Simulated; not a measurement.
# Sc2P2O8, PBE: a self-consistent calculation at fixed positions

Program: an electronic-structure code (development build), plane waves with its own PAW datasets. The cell is strained, with displaced atoms. It was generated, and needn't be a real material.

## Input

Lengths are in Å, energies in eV and positions fractional. Keys for the starting density, mixing and convergence are left out.

```yaml
crystal:
  lattice:
    - [-3.364531, 3.356588, 3.12747]
    - [3.290994, -3.197217, 2.863071]
    - [3.434678, 3.267364, -2.94655]
  atoms:
    - { symbol: Sc, position: [0.884342, 0.098477, 0.752158] }
    - { symbol: Sc, position: [0.132902, 0.894351, 0.252779] }
    - { symbol: P, position: [0.60471, 0.368359, 0.254558] }
    - { symbol: P, position: [0.37193, 0.620327, 0.758268] }
    - { symbol: O, position: [0.62408, 0.17398, 0.444374] }
    - { symbol: O, position: [0.216543, 0.291677, 0.600553] }
    - { symbol: O, position: [0.28169, 0.208515, 0.050018] }
    - { symbol: O, position: [0.211642, 0.626092, 0.908074] }
    - { symbol: O, position: [0.37737, 0.802777, 0.587517] }
    - { symbol: O, position: [0.796682, 0.364994, 0.074699] }
    - { symbol: O, position: [0.715665, 0.786585, 0.906987] }
    - { symbol: O, position: [0.786273, 0.71411, 0.42503] }
kpoints:
  mp_grid: { grid: [4, 4, 4], shift: [0.0, 0.0, 0.5] }
magnetization:
  spin_polarized: false
scf:
  occupations: { method: fermi_dirac }
  lower_state_search: "off"
hamiltonian:
  pseudopotentials: { kind: paw }
  xc: pbe
basis:
  ecutwfc: 420
```

## Result

- Free energy: -10334.6706 eV per cell, -861.2226 eV per atom (its zero depends on the PAW datasets)
- Energy extrapolated to zero smearing: -10334.6706 eV per cell
- Valence electrons: 80
- k-points at the start of the run: 32
- Spin: not polarised

Electrons near each atom are the smooth valence density's integral over a sphere (radii in Å: Sc 1.40, P 1.39, O 0.95). The spheres may overlap, only waves up to 11 Å⁻¹ are summed, and the values aren't ionic charges.

| Atom | Electrons |
|---|---|
| Sc 1 | 9.79 |
| Sc 2 | 9.44 |
| P 3 | 8.56 |
| P 4 | 10.80 |
| O 5 | 5.78 |
| O 6 | 6.02 |
| O 7 | 5.95 |
| O 8 | 6.05 |
| O 9 | 5.93 |
| O 10 | 5.73 |
| O 11 | 5.91 |
| O 12 | 5.92 |

Long-wave Fourier components of the smooth valence density, as the integral over the cell of the density times exp(-iG·r), in electrons:

| h k l | d, Å | Re | Im |
|---|---|---|---|
| 0 0 1 | 4.768 | 0.15 | 3.66 |
| 1 -1 0 | 4.664 | 2.43 | 1.22 |
| 1 0 0 | 4.562 | 2.53 | -0.99 |
| 1 0 -1 | 4.527 | 3.53 | -1.01 |
| 0 1 0 | 4.414 | 5.81 | 0.39 |
| 0 1 -1 | 4.322 | -4.09 | -0.94 |
| 1 -1 -1 | 3.361 | 26.0 | -1.61 |
| 1 -1 1 | 3.308 | -23.7 | 1.54 |
| 1 1 -1 | 2.991 | 2.96 | -0.27 |
| 1 0 1 | 2.719 | 5.11 | -1.00 |
| 2 -1 -1 | 2.712 | -2.20 | -2.66 |
| 2 -1 0 | 2.705 | 4.55 | 0.38 |
| 0 1 1 | 2.701 | -4.88 | -1.29 |
| 1 0 -2 | 2.697 | 1.78 | 1.22 |

This state isn't known to be the ground state.
